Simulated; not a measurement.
# Al6Zr2, PBE: a self-consistent calculation at fixed positions

Program: an electronic-structure code (development build), plane waves with its own PAW datasets. The cell is strained, with displaced atoms. It was generated, and needn't be a real material.

## Input

Lengths are in Å, energies in eV and positions fractional. Keys for the starting density, mixing and convergence are left out.

```yaml
crystal:
  lattice:
    - [0.015681, 4.00605, -0.018321]
    - [4.037338, 0.015681, 0.02671]
    - [1.968786, 2.050458, -8.679938]
  atoms:
    - { symbol: Al, position: [0.722659, 0.258956, 0.520329] }
    - { symbol: Al, position: [0.244353, 0.726292, 0.505899] }
    - { symbol: Zr, position: [0.109868, 0.138306, 0.735168] }
    - { symbol: Zr, position: [0.890058, 0.892421, 0.244849] }
    - { symbol: Al, position: [0.42864, 0.958481, 0.038241] }
    - { symbol: Al, position: [0.994393, 0.499273, 0.036771] }
    - { symbol: Al, position: [0.388334, 0.313947, 0.256871] }
    - { symbol: Al, position: [0.624619, 0.594858, 0.729717] }
kpoints:
  mp_grid: { grid: [5, 5, 2], shift: [0.0, 0.5, 0.5] }
magnetization:
  spin_polarized: false
scf:
  occupations: { method: fermi_dirac }
  lower_state_search: "off"
hamiltonian:
  pseudopotentials: { kind: paw }
  xc: pbe
basis:
  ecutwfc: 420
```

## Result

- Free energy: -11594.2295 eV per cell, -1449.2787 eV per atom (its zero depends on the PAW datasets)
- Energy extrapolated to zero smearing: -11594.1825 eV per cell
- Valence electrons: 42
- k-points at the start of the run: 25
- Spin: not polarised

Electrons near each atom are the smooth valence density's integral over a sphere (radii in Å: Al 1.40, Zr 1.40). The spheres may overlap, only waves up to 11 Å⁻¹ are summed, and the values aren't ionic charges.

| Atom | Electrons |
|---|---|
| Al 1 | 2.31 |
| Al 2 | 2.25 |
| Zr 3 | 10.21 |
| Zr 4 | 10.39 |
| Al 5 | 2.29 |
| Al 6 | 2.24 |
| Al 7 | 2.31 |
| Al 8 | 2.25 |

Long-wave Fourier components of the smooth valence density, as its integral over the cell times exp(-iG·r), in electrons:

| h k l | d, Å | Re | Im |
|---|---|---|---|
| 0 0 1 | 8.683 | -1.23 | -0.82 |
| 0 0 2 | 4.342 | -14.1 | -4.22 |
| 0 1 0 | 3.944 | 9.40 | -1.24 |
| 0 1 1 | 3.921 | 9.32 | -0.68 |
| 1 0 1 | 3.911 | 8.12 | 0.07 |
| 1 0 0 | 3.896 | 10.2 | -0.42 |
| 0 1 -1 | 3.332 | -8.23 | 2.19 |
| 1 0 2 | 3.308 | -9.43 | -1.70 |
| 0 1 2 | 3.291 | -9.22 | 0.29 |
| 1 0 -1 | 3.280 | -7.22 | 0.28 |
| 0 0 3 | 2.894 | 1.01 | -0.15 |
| 1 1 1 | 2.855 | 10.2 | -0.31 |
| 1 -1 0 | 2.832 | 10.1 | 0.62 |
| 1 1 0 | 2.714 | 1.17 | -0.20 |

This state isn't known to be the ground state.
